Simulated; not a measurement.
# Se2NdRb, PBE +U with spin-orbit coupling: a self-consistent calculation at fixed positions

Program: an electronic-structure code (development build), plane waves with its own PAW datasets. The cell is strained, with displaced atoms. It was generated, and needn't be a real material.

## Input

Lengths are in Å, energies in eV and positions fractional. Keys for the starting density, mixing and convergence are left out.

```yaml
crystal:
  lattice:
    - [2.223793, 3.825255, 0.019661]
    - [-2.144003, 3.779188, -0.035211]
    - [0.073549, -2.551199, 7.860092]
  atoms:
    - { symbol: Se, position: [0.198468, 0.193411, 0.712314] }
    - { symbol: Se, position: [0.822292, 0.709327, 0.274948] }
    - { symbol: Nd, position: [0.439628, 0.462306, 0.505045], spin: 3, spin_axis: [0.50258, 0.86452, 0.00444] }
    - { symbol: Rb, position: [0.010459, 0.042451, 0.00046] }
kpoints:
  mp_grid: { grid: [5, 5, 3], shift: [0.5, 0.5, 0.0] }
magnetization:
  noncollinear: true
  spin_orbit: true
scf:
  occupations: { method: fermi_dirac, width: 0.0227 }
hamiltonian:
  pseudopotentials: { kind: paw_fr }
  xc: pbe
  hubbard:
    projectors: all-electron-ortho-atomic
    sites: [{ species: Nd, l: f, u_eff: 6.51 }]
basis:
  ecutwfc: 420
```

## Result

- Free energy: -21550.2656 eV per cell, -5387.5664 eV per atom (its zero depends on the PAW datasets)
- Energy extrapolated to zero smearing: -21550.2656 eV per cell
- Valence electrons: 55
- k-points at the start of the run: 75
- Spin: spinor wavefunctions
- Total spin moment of the cell: about (1.4, 2.5, 0.0) μB

Electrons near each atom are the smooth valence density's integral over a sphere (radii in Å: Se 1.40, Nd 1.40, Rb 1.40). The spheres may overlap, only waves up to 11 Å⁻¹ are summed, and the values aren't ionic charges. The spin moments are the program's own, under a smooth weight round each atom that overlaps its neighbours', so an atom can show some of a neighbour's spin and they needn't add up to the total.

| Atom | Electrons | Spin moment (x, y, z), μB |
|---|---|---|
| Se 1 | 15.11 | -0.01, -0.02, 0.00 |
| Se 2 | 15.10 | -0.01, -0.02, 0.00 |
| Nd 3 | 11.35 | 1.37, 2.33, 0.03 |
| Rb 4 | 7.51 | 0.00, 0.00, 0.00 |

Eigenvalues of the Hubbard occupation matrices (spin and orbital together):

- Nd 3 4f: 0.00 0.00 0.00 0.00 0.00 0.01 0.01 0.01 0.01 0.01 0.02 1.00 1.00 1.00

Long-wave Fourier components of the smooth valence density, as its integral over the cell times exp(-iG·r), in electrons:

| h k l | d, Å | Re | Im |
|---|---|---|---|
| 0 0 1 | 7.853 | -10.2 | 0.10 |
| 0 0 2 | 3.926 | -9.44 | -2.45 |
| 1 0 0 | 3.784 | 7.23 | -4.04 |
| 1 1 -1 | 3.756 | -7.34 | -7.86 |
| 0 1 0 | 3.692 | -1.56 | -2.89 |
| 1 0 -1 | 3.614 | -11.5 | 5.40 |
| 1 1 0 | 3.613 | -10.2 | -2.34 |
| 0 1 -1 | 3.600 | -10.7 | -5.59 |
| 1 0 1 | 3.235 | 30.3 | 1.59 |
| 1 1 -2 | 3.201 | 32.3 | 6.59 |
| 0 1 1 | 3.131 | 31.5 | 7.64 |
| 0 1 -2 | 2.970 | 5.04 | -1.31 |
| 1 1 1 | 2.952 | 10.9 | -1.33 |
| 1 0 -2 | 2.939 | -1.52 | -3.03 |

This state isn't known to be the ground state. An open f shell has many self-consistent states, and a run often ends in a higher one.
